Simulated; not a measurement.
# N2O4, PBE: a self-consistent calculation at fixed positions

Program: an electronic-structure code (development build), plane waves with its own PAW datasets. The cell is a known structure type with other elements put in, then strained and with its atoms displaced. It was generated, and needn't be a real material.

## Input

Lengths are in Å, energies in eV and positions fractional. Keys for the starting density, mixing and convergence are left out.

```yaml
crystal:
  lattice:
    - [4.000529, -0.074623, -0.086339]
    - [-0.074623, 3.862911, -0.037133]
    - [-0.059001, -0.025375, 2.769745]
  atoms:
    - { symbol: "N", position: [0.003367, 0.00542, 0.988344] }
    - { symbol: "N", position: [0.49354, 0.50446, 0.538141] }
    - { symbol: O, position: [0.31119, 0.288854, 0.975553] }
    - { symbol: O, position: [0.207195, 0.807563, 0.529833] }
    - { symbol: O, position: [0.695764, 0.702227, 0.012698] }
    - { symbol: O, position: [0.809198, 0.1891, 0.440621] }
kpoints:
  mp_grid: { grid: [5, 5, 6], shift: [0.0, 0.5, 0.5] }
magnetization:
  spin_polarized: false
scf:
  occupations: { method: fermi_dirac }
  lower_state_search: "off"
hamiltonian:
  pseudopotentials: { kind: paw }
  xc: pbe
basis:
  ecutwfc: 420
```

## Result

- Free energy: -3014.9266 eV per cell, -502.4878 eV per atom (its zero depends on the PAW datasets)
- Energy extrapolated to zero smearing: -3014.8842 eV per cell
- Valence electrons: 34
- k-points at the start of the run: 75
- Spin: not polarised

Electrons near each atom are the smooth valence density's integral over a sphere (radii in Å: N 1.02, O 0.95). The spheres may overlap, only waves up to 11 Å⁻¹ are summed, and the values aren't ionic charges.

| Atom | Electrons |
|---|---|
| N 1 | 4.67 |
| N 2 | 4.59 |
| O 3 | 5.54 |
| O 4 | 5.49 |
| O 5 | 5.50 |
| O 6 | 5.47 |

Long-wave Fourier components of the smooth valence density, as the integral over the cell of the density times exp(-iG·r), in electrons:

| h k l | d, Å | Re | Im |
|---|---|---|---|
| 1 0 0 | 3.995 | -0.41 | -0.29 |
| 0 1 0 | 3.860 | 0.92 | -0.06 |
| 1 -1 0 | 2.831 | 7.36 | 0.17 |
| 0 0 1 | 2.767 | 0.33 | 0.38 |
| 1 1 0 | 2.724 | 6.86 | -0.47 |
| 1 0 -1 | 2.323 | -2.56 | 1.09 |
| 0 1 -1 | 2.271 | 1.24 | 0.26 |
| 1 0 1 | 2.230 | 2.45 | -0.31 |
| 0 1 1 | 2.228 | -0.73 | -0.88 |
| 2 0 0 | 1.998 | -5.16 | 0.71 |
| 1 -1 -1 | 1.995 | 9.10 | -1.64 |
| 1 1 -1 | 1.985 | -9.86 | 0.22 |
| 1 -1 1 | 1.963 | 11.0 | 0.53 |
| 0 2 0 | 1.930 | -5.18 | -0.50 |

This state isn't known to be the ground state.
